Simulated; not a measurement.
# O4Li2Mn2, r2SCAN: a self-consistent calculation at fixed positions

Program: an electronic-structure code (development build), plane waves with its own PAW datasets. The cell is a known structure type with other elements put in, at an estimated volume. It was generated, and needn't be a real material.

## Input

Lengths are in Å, energies in eV and positions fractional. Keys for the starting density, mixing and convergence are left out.

```yaml
crystal:
  lattice:
    - [2.69936414, 0.0, 0.0]
    - [0.0, 5.98410928, 0.0]
    - [0.0, 0.0, 4.51782342]
  atoms:
    - { symbol: O, position: [0.25, 0.172, 0.75], spin: 0.0 }
    - { symbol: O, position: [0.75, 0.828, 0.25], spin: 0.0 }
    - { symbol: Li, position: [0.25, 0.133, 0.25], spin: 0.0 }
    - { symbol: Li, position: [0.75, 0.867, 0.75], spin: 0.0 }
    - { symbol: O, position: [0.25, 0.582, 0.75], spin: 0.0 }
    - { symbol: O, position: [0.75, 0.418, 0.25], spin: 0.0 }
    - { symbol: Mn, position: [0.25, 0.6265, 0.25], spin: 4.5 }
    - { symbol: Mn, position: [0.75, 0.3735, 0.75], spin: -4.5 }
kpoints:
  mp_grid: { grid: [7, 3, 4], shift: [0.5, 0.0, 0.5] }
magnetization:
  spin_polarized: true
scf:
  occupations: { method: fermi_dirac }
hamiltonian:
  pseudopotentials: { kind: paw }
  xc: r2scan
basis:
  ecutwfc: 500
```

## Result

- Free energy: -10498.5111 eV per cell, -1312.3139 eV per atom (its zero depends on the PAW datasets)
- Energy extrapolated to zero smearing: -10498.5109 eV per cell
- Valence electrons: 60
- k-points at the start of the run: 16
- Spin: collinear
- Total spin moment of the cell: about 0.0 μB

Electrons near each atom are the smooth valence density's integral over a sphere (radii in Å: O 0.95, Li 1.40, Mn 1.40). The spheres may overlap, only waves up to 11 Å⁻¹ are summed, and the values aren't ionic charges. The spin moments are the program's own, from other spheres that don't overlap.

| Atom | Electrons | Spin moment, μB |
|---|---|---|
| O 1 | 5.84 | -0.08 |
| O 2 | 5.84 | 0.08 |
| Li 3 | 2.93 | 0.00 |
| Li 4 | 2.93 | 0.00 |
| O 5 | 5.87 | 0.03 |
| O 6 | 5.87 | -0.03 |
| Mn 7 | 16.02 | 3.04 |
| Mn 8 | 16.02 | -3.04 |

Long-wave Fourier components of the smooth valence density, as its integral over the cell times exp(-iG·r), in electrons:

| h k l | d, Å | Re | Im |
|---|---|---|---|
| 0 1 0 | 5.984 | -19.8 | 0.00 |
| 0 1 1 | 3.606 | 17.0 | 0.00 |
| 0 1 -1 | 3.606 | -17.0 | 0.00 |
| 0 2 0 | 2.992 | -1.18 | 0.00 |
| 0 2 1 | 2.495 | -8.19 | 0.00 |
| 0 2 -1 | 2.495 | 8.19 | 0.00 |
| 1 1 0 | 2.461 | 7.33 | 0.00 |
| 1 -1 0 | 2.461 | -7.33 | 0.00 |
| 1 0 1 | 2.317 | -5.75 | 0.00 |
| 1 0 -1 | 2.317 | 5.75 | 0.00 |
| 0 0 2 | 2.259 | -34.2 | 0.00 |
| 1 1 1 | 2.161 | 6.55 | 0.00 |
| 1 1 -1 | 2.161 | -6.55 | 0.00 |
| 1 -1 1 | 2.161 | 6.55 | 0.00 |

This state isn't known to be the ground state.
